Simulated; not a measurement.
# Li2Nb2O6, a composed functional: a self-consistent calculation at fixed positions

Program: an electronic-structure code (development build), plane waves with its own PAW datasets. The cell matches entry 2101178 of the Crystallography Open Database, at 1.029 times its volume per atom.

## Input

Lengths are in Å, energies in eV and positions fractional. Keys for the starting density, mixing and convergence are left out.

```yaml
crystal:
  lattice:
    - [5.335645, 0.0, 0.0]
    - [-2.667822, 4.62081, 0.0]
    - [-2.667822, 1.54027, 4.660506]
  atoms:
    - { symbol: Li, position: [0.25, 0.75, 0.75] }
    - { symbol: Li, position: [0.75, 0.25, 0.25] }
    - { symbol: Nb, position: [0.0, 0.0, 0.0] }
    - { symbol: Nb, position: [0.5, 0.5, 0.5] }
    - { symbol: O, position: [0.1424, 0.25, 0.2499] }
    - { symbol: O, position: [0.75, 0.6425, 0.2499] }
    - { symbol: O, position: [0.3575, 0.8576, 0.2499] }
    - { symbol: O, position: [0.8576, 0.75, 0.7501] }
    - { symbol: O, position: [0.25, 0.3575, 0.7501] }
    - { symbol: O, position: [0.6425, 0.1424, 0.7501] }
kpoints:
  mp_grid: { grid: [4, 4, 4], shift: [0.0, 0.0, 0.0] }
magnetization:
  spin_polarized: false
scf:
  occupations: { method: gaussian, width: 0.0233 }
  lower_state_search: "off"
hamiltonian:
  pseudopotentials: { kind: paw }
  xc: { exchange: { rpw86: 0.88, slater: 0.12 }, correlation: lyp }
basis:
  ecutwfc: 420
```

## Result

- Free energy: -12981.9686 eV per cell, -1298.1969 eV per atom (its zero depends on the PAW datasets)
- Energy extrapolated to zero smearing: -12981.9686 eV per cell
- Valence electrons: 68
- k-points at the start of the run: 14
- Spin: not polarised

Electrons near each atom are the smooth valence density's integral over a sphere (radii in Å: Li 1.40, Nb 1.40, O 0.95). The spheres may overlap, only waves up to 11 Å⁻¹ are summed, and the values aren't ionic charges.

| Atom | Electrons |
|---|---|
| Li 1 | 2.86 |
| Li 2 | 2.86 |
| Nb 3 | 11.73 |
| Nb 4 | 11.72 |
| O 5 | 5.75 |
| O 6 | 5.75 |
| O 7 | 5.75 |
| O 8 | 5.75 |
| O 9 | 5.75 |
| O 10 | 5.75 |

Long-wave Fourier components of the smooth valence density, as its integral over the cell times exp(-iG·r), in electrons:

| h k l | d, Å | Re | Im |
|---|---|---|---|
| 0 0 1 | 4.660 | 0.02 | 0.00 |
| 0 1 1 | 3.855 | 18.0 | 0.00 |
| 1 -1 0 | 3.855 | 18.0 | 0.00 |
| 1 0 -1 | 3.855 | 18.0 | 0.00 |
| 0 1 -1 | 2.788 | 10.8 | 0.00 |
| 1 0 1 | 2.788 | 10.8 | 0.00 |
| 1 -1 -2 | 2.788 | 10.8 | 0.00 |
| 1 -2 -1 | 2.668 | 3.75 | 0.00 |
| 1 1 0 | 2.668 | 3.75 | 0.00 |
| 2 -1 -1 | 2.668 | 3.75 | 0.00 |
| 0 0 2 | 2.330 | -15.7 | 0.00 |
| 1 1 -1 | 2.315 | 16.3 | 0.00 |
| 1 -2 0 | 2.315 | -16.3 | 0.00 |
| 1 -2 -2 | 2.315 | 16.3 | 0.00 |

This state isn't known to be the ground state.
